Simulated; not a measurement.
# In2Ag4Tb2, PBE: a self-consistent calculation at fixed positions

Program: an electronic-structure code (development build), plane waves with its own PAW datasets. The cell is a known structure type with other elements put in, at an estimated volume. It was generated, and needn't be a real material.

## Input

Lengths are in Å, energies in eV and positions fractional. Keys for the starting density, mixing and convergence are left out.

```yaml
crystal:
  lattice:
    - [3.48543552, 6.97087104, 3.48543552]
    - [3.48543552, 0.0, 3.48543552]
    - [-3.48543552, 0.0, 3.48543552]
  atoms:
    - { symbol: In, position: [0.0, 0.0, 0.0], spin: 0.0 }
    - { symbol: In, position: [0.5, 0.0, 0.5], spin: 0.0 }
    - { symbol: Ag, position: [0.25, 0.25, 0.0], spin: 0.0 }
    - { symbol: Ag, position: [0.75, 0.25, 0.5], spin: 0.0 }
    - { symbol: Ag, position: [0.25, 0.75, 0.5], spin: 0.0 }
    - { symbol: Ag, position: [0.75, 0.75, 0.0], spin: 0.0 }
    - { symbol: Tb, position: [0.0, 0.5, 0.5], spin: 6.0 }
    - { symbol: Tb, position: [0.5, 0.5, 0.0], spin: 6.0 }
kpoints:
  mp_grid: { grid: [3, 5, 4], shift: [0.5, 0.0, 0.0] }
magnetization:
  spin_polarized: true
scf:
  occupations: { method: fermi_dirac, width: 0.0202 }
hamiltonian:
  pseudopotentials: { kind: paw }
  xc: pbe
basis:
  ecutwfc: 420
```

## Result

- Free energy: -61448.0639 eV per cell, -7681.0080 eV per atom (its zero depends on the PAW datasets)
- Energy extrapolated to zero smearing: -61448.0591 eV per cell
- Valence electrons: 140
- k-points at the start of the run: 31 (the crystal's symmetry wasn't imposed)
- Spin: collinear
- Total spin moment of the cell: about 11.9 μB

Electrons near each atom are the smooth valence density's integral over a sphere (radii in Å: In 1.40, Ag 1.40, Tb 1.40). The spheres may overlap, only waves up to 11 Å⁻¹ are summed, and the values aren't ionic charges. The spin moments are the program's own, from other spheres that don't overlap.

| Atom | Electrons | Spin moment, μB |
|---|---|---|
| In 1 | 11.48 | -0.01 |
| In 2 | 11.48 | -0.01 |
| Ag 3 | 18.12 | 0.00 |
| Ag 4 | 18.12 | 0.00 |
| Ag 5 | 18.12 | 0.00 |
| Ag 6 | 18.12 | 0.00 |
| Tb 7 | 16.77 | 5.85 |
| Tb 8 | 16.77 | 5.85 |

Long-wave Fourier components of the smooth valence density, as its integral over the cell times exp(-iG·r), in electrons:

| h k l | d, Å | Re | Im |
|---|---|---|---|
| 2 1 0 | 4.025 | -9.06 | 0.00 |
| 0 1 0 | 4.025 | -9.05 | 0.00 |
| 1 0 1 | 4.025 | -9.06 | 0.00 |
| 1 0 -1 | 4.025 | -9.06 | 0.00 |
| 1 1 1 | 3.485 | -13.1 | 0.00 |
| 1 1 -1 | 3.485 | -13.1 | 0.00 |
| 2 0 0 | 3.485 | -13.1 | 0.00 |
| 3 1 -1 | 2.465 | 74.3 | 0.00 |
| 0 0 2 | 2.465 | 74.3 | 0.00 |
| 1 -1 1 | 2.465 | 74.3 | 0.00 |
| 1 -1 -1 | 2.465 | 74.3 | 0.00 |
| 2 2 0 | 2.465 | 74.3 | 0.00 |
| 3 1 1 | 2.465 | 74.3 | 0.00 |
| 0 1 2 | 2.102 | -6.19 | 0.00 |

This state isn't known to be the ground state. An open f shell has many self-consistent states, and a run often ends in a higher one.
